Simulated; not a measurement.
# Mn4Li4O6, PBE +U: a self-consistent calculation at fixed positions

Program: an electronic-structure code (development build), plane waves with its own PAW datasets. The cell is a known structure type with other elements put in, at an estimated volume. It was generated, and needn't be a real material.

## Input

Lengths are in Å, energies in eV and positions fractional. Keys for the starting density, mixing and convergence are left out.

```yaml
crystal:
  lattice:
    - [5.30475889, 0.0, 0.0]
    - [0.0, 5.42507339, 0.0]
    - [-2.48181593, 0.0, 4.75738454]
  atoms:
    - { symbol: Mn, position: [0.335, 0.122, 0.073], spin: 4.5 }
    - { symbol: Mn, position: [0.665, 0.622, 0.427], spin: 4.5 }
    - { symbol: Mn, position: [0.665, 0.878, 0.927], spin: 4.5 }
    - { symbol: Mn, position: [0.335, 0.378, 0.573], spin: 4.5 }
    - { symbol: Li, position: [0.152, 0.846, 0.411] }
    - { symbol: Li, position: [0.848, 0.346, 0.089] }
    - { symbol: Li, position: [0.848, 0.154, 0.589] }
    - { symbol: Li, position: [0.152, 0.654, 0.911] }
    - { symbol: O, position: [0.372, 0.425, 0.247] }
    - { symbol: O, position: [0.628, 0.925, 0.253] }
    - { symbol: O, position: [0.628, 0.575, 0.753] }
    - { symbol: O, position: [0.372, 0.075, 0.747] }
    - { symbol: O, position: [0.0, 0.0, 0.0] }
    - { symbol: O, position: [0.0, 0.5, 0.5] }
kpoints:
  mp_grid: { grid: [4, 4, 4], shift: [0.0, 0.0, 0.0] }
magnetization:
  spin_polarized: true
scf:
  occupations: { method: gaussian, width: 0.0723 }
hamiltonian:
  pseudopotentials: { kind: paw }
  xc: pbe
  hubbard:
    projectors: all-electron-ortho-atomic
    sites: [{ species: Mn, l: d, u: 2.79, j: 0.89 }]
basis:
  ecutwfc: 420
```

## Result

- Free energy: -19815.7983 eV per cell, -1415.4142 eV per atom (its zero depends on the PAW datasets)
- Energy extrapolated to zero smearing: -19815.7983 eV per cell
- Valence electrons: 108
- k-points at the start of the run: 36 (the crystal's symmetry wasn't imposed)
- Spin: collinear
- Total spin moment of the cell: about 0.0 μB

Electrons near each atom are the smooth valence density's integral over a sphere (radii in Å: Mn 1.40, Li 1.40, O 0.95). The spheres may overlap, only waves up to 11 Å⁻¹ are summed, and the values aren't ionic charges. The spin moments are the program's own, from other spheres that don't overlap.

| Atom | Electrons | Spin moment, μB |
|---|---|---|
| Mn 1 | 16.25 | 3.15 |
| Mn 2 | 16.25 | -3.15 |
| Mn 3 | 16.25 | -3.15 |
| Mn 4 | 16.25 | 3.15 |
| Li 5 | 3.02 | 0.00 |
| Li 6 | 3.02 | 0.00 |
| Li 7 | 3.02 | 0.00 |
| Li 8 | 3.02 | 0.00 |
| O 9 | 5.91 | 0.04 |
| O 10 | 5.91 | -0.04 |
| O 11 | 5.91 | -0.04 |
| O 12 | 5.91 | 0.04 |
| O 13 | 5.88 | 0.00 |
| O 14 | 5.88 | 0.00 |

Long-wave Fourier components of the smooth valence density, as its integral over the cell times exp(-iG·r), in electrons:

| h k l | d, Å | Re | Im |
|---|---|---|---|
| 1 0 0 | 4.703 | -24.6 | 0.00 |
| 0 1 1 | 3.577 | 35.1 | 0.00 |
| 0 1 -1 | 3.577 | 35.1 | 0.00 |
| 1 1 0 | 3.554 | -28.2 | 0.00 |
| 1 -1 0 | 3.554 | 28.2 | 0.00 |
| 1 1 -1 | 3.492 | -5.17 | 0.00 |
| 1 -1 -1 | 3.492 | -5.17 | 0.00 |
| 0 2 0 | 2.712 | 17.5 | 0.00 |
| 1 0 -2 | 2.680 | 31.6 | 0.00 |
| 1 1 1 | 2.464 | -7.46 | 0.00 |
| 1 -1 1 | 2.464 | -7.46 | 0.00 |
| 1 1 -2 | 2.403 | -13.4 | 0.00 |
| 1 -1 -2 | 2.403 | 13.4 | 0.00 |
| 2 1 -1 | 2.382 | 2.92 | 0.00 |

This state isn't known to be the ground state.
